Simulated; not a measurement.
# Ba3Si2AlRe, PBE: a self-consistent calculation at fixed positions

Program: an electronic-structure code (development build), plane waves with its own PAW datasets. The cell is a crystal's, with a point defect. It was generated, and needn't be a real material.

## Input

Lengths are in Å, energies in eV and positions fractional. Keys for the starting density, mixing and convergence are left out.

```yaml
crystal:
  lattice:
    - [0.042253, 0.059071, 5.207154]
    - [4.285516, 0.024585, 0.03496]
    - [2.178854, 9.665171, -2.472338]
  atoms:
    - { symbol: Ba, position: [0.981076, 0.500306, 0.971085] }
    - { symbol: Si, position: [0.343027, 0.577622, 0.710794] }
    - { symbol: Si, position: [0.62597, 0.340343, 0.276472] }
    - { symbol: Al, position: [0.423495, 0.045688, 0.879331] }
    - { symbol: Re, position: [0.591291, 0.876376, 0.136724] }
    - { symbol: Ba, position: [0.208876, 0.843752, 0.362232] }
    - { symbol: Ba, position: [0.853812, 0.245414, 0.608995] }
kpoints:
  mp_grid: { grid: [4, 4, 2], shift: [0.5, 0.0, 0.0] }
magnetization:
  spin_polarized: false
scf:
  occupations: { method: fermi_dirac, width: 0.0263 }
  lower_state_search: "off"
hamiltonian:
  pseudopotentials: { kind: paw }
  xc: pbe
basis:
  ecutwfc: 420
```

## Result

- Free energy: -30525.3847 eV per cell, -4360.7692 eV per atom (its zero depends on the PAW datasets)
- Energy extrapolated to zero smearing: -30525.3775 eV per cell
- Valence electrons: 56
- k-points at the start of the run: 16
- Spin: not polarised

Electrons near each atom are the smooth valence density's integral over a sphere (radii in Å: Ba 1.40, Si 1.40, Al 1.40, Re 1.40). The spheres may overlap, only waves up to 11 Å⁻¹ are summed, and the values aren't ionic charges.

| Atom | Electrons |
|---|---|
| Ba 1 | 7.37 |
| Si 2 | 3.17 |
| Si 3 | 3.35 |
| Al 4 | 2.13 |
| Re 5 | 13.49 |
| Ba 6 | 7.40 |
| Ba 7 | 7.41 |

Long-wave Fourier components of the smooth valence density, as its integral over the cell times exp(-iG·r), in electrons:

| h k l | d, Å | Re | Im |
|---|---|---|---|
| 0 0 1 | 9.680 | 5.84 | -8.52 |
| 1 0 0 | 5.056 | -2.99 | 4.99 |
| 1 0 -1 | 4.998 | -6.19 | -4.63 |
| 0 0 2 | 4.840 | -0.21 | -8.26 |
| 0 1 1 | 4.194 | 9.43 | -2.97 |
| 0 1 0 | 4.174 | 3.60 | 5.68 |
| 1 0 1 | 4.098 | -2.99 | 12.6 |
| 1 0 -2 | 4.007 | -4.89 | -6.27 |
| 0 1 2 | 3.588 | -3.62 | -6.70 |
| 0 1 -1 | 3.551 | -9.32 | 13.3 |
| 1 1 0 | 3.335 | -3.84 | -5.11 |
| 1 -1 -1 | 3.283 | -1.86 | 3.88 |
| 0 0 3 | 3.227 | 2.35 | -0.62 |
| 1 1 1 | 3.176 | -16.0 | 4.90 |

This state isn't known to be the ground state.
